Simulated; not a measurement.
# ErH3, r2SCAN: a self-consistent calculation at fixed positions

Program: an electronic-structure code (development build), plane waves with its own PAW datasets. The cell is a known structure type with other elements put in, at an estimated volume. It was generated, and needn't be a real material.

## Input

Lengths are in Å, energies in eV and positions fractional. Keys for the starting density, mixing and convergence are left out.

```yaml
crystal:
  lattice:
    - [3.449984, 0.0, 0.0]
    - [0.0, 3.449984, 0.0]
    - [0.0, 0.0, 3.449984]
  atoms:
    - { symbol: Er, position: [0.0, 0.0, 0.0] }
    - { symbol: H, position: [0.0, 0.5, 0.5] }
    - { symbol: H, position: [0.5, 0.0, 0.5] }
    - { symbol: H, position: [0.5, 0.5, 0.0] }
kpoints:
  mp_grid: { grid: [5, 5, 5], shift: [0.0, 0.0, 0.0] }
magnetization:
  spin_polarized: false
scf:
  occupations: { method: tetrahedron }
hamiltonian:
  pseudopotentials: { kind: paw }
  xc: r2scan
basis:
  ecutwfc: 500
```

## Result

- Free energy: -12145.4646 eV per cell, -3036.3661 eV per atom (its zero depends on the PAW datasets)
- Valence electrons: 25
- k-points at the start of the run: 63 (the crystal's symmetry wasn't imposed)
- Spin: not polarised

Electrons near each atom are the smooth valence density's integral over a sphere (radii in Å: Er 1.40, H 0.66). The spheres may overlap, only waves up to 11 Å⁻¹ are summed, and the values aren't ionic charges.

| Atom | Electrons |
|---|---|
| Er 1 | 19.85 |
| H 2 | 0.62 |
| H 3 | 0.62 |
| H 4 | 0.62 |

Long-wave Fourier components of the smooth valence density, as its integral over the cell times exp(-iG·r), in electrons:

| h k l | d, Å | Re | Im |
|---|---|---|---|
| 0 0 1 | 3.450 | 14.8 | 0.00 |
| 0 1 0 | 3.450 | 14.8 | 0.00 |
| 1 0 0 | 3.450 | 14.8 | 0.00 |
| 0 1 1 | 2.439 | 11.9 | 0.00 |
| 0 1 -1 | 2.439 | 11.9 | 0.00 |
| 1 0 1 | 2.439 | 11.9 | 0.00 |
| 1 0 -1 | 2.439 | 11.9 | 0.00 |
| 1 1 0 | 2.439 | 11.9 | 0.00 |
| 1 -1 0 | 2.439 | 11.9 | 0.00 |
| 1 1 1 | 1.992 | 11.6 | 0.00 |
| 1 1 -1 | 1.992 | 11.6 | 0.00 |
| 1 -1 1 | 1.992 | 11.6 | 0.00 |
| 1 -1 -1 | 1.992 | 11.6 | 0.00 |
| 0 0 2 | 1.725 | 9.45 | 0.00 |

This state isn't known to be the ground state.
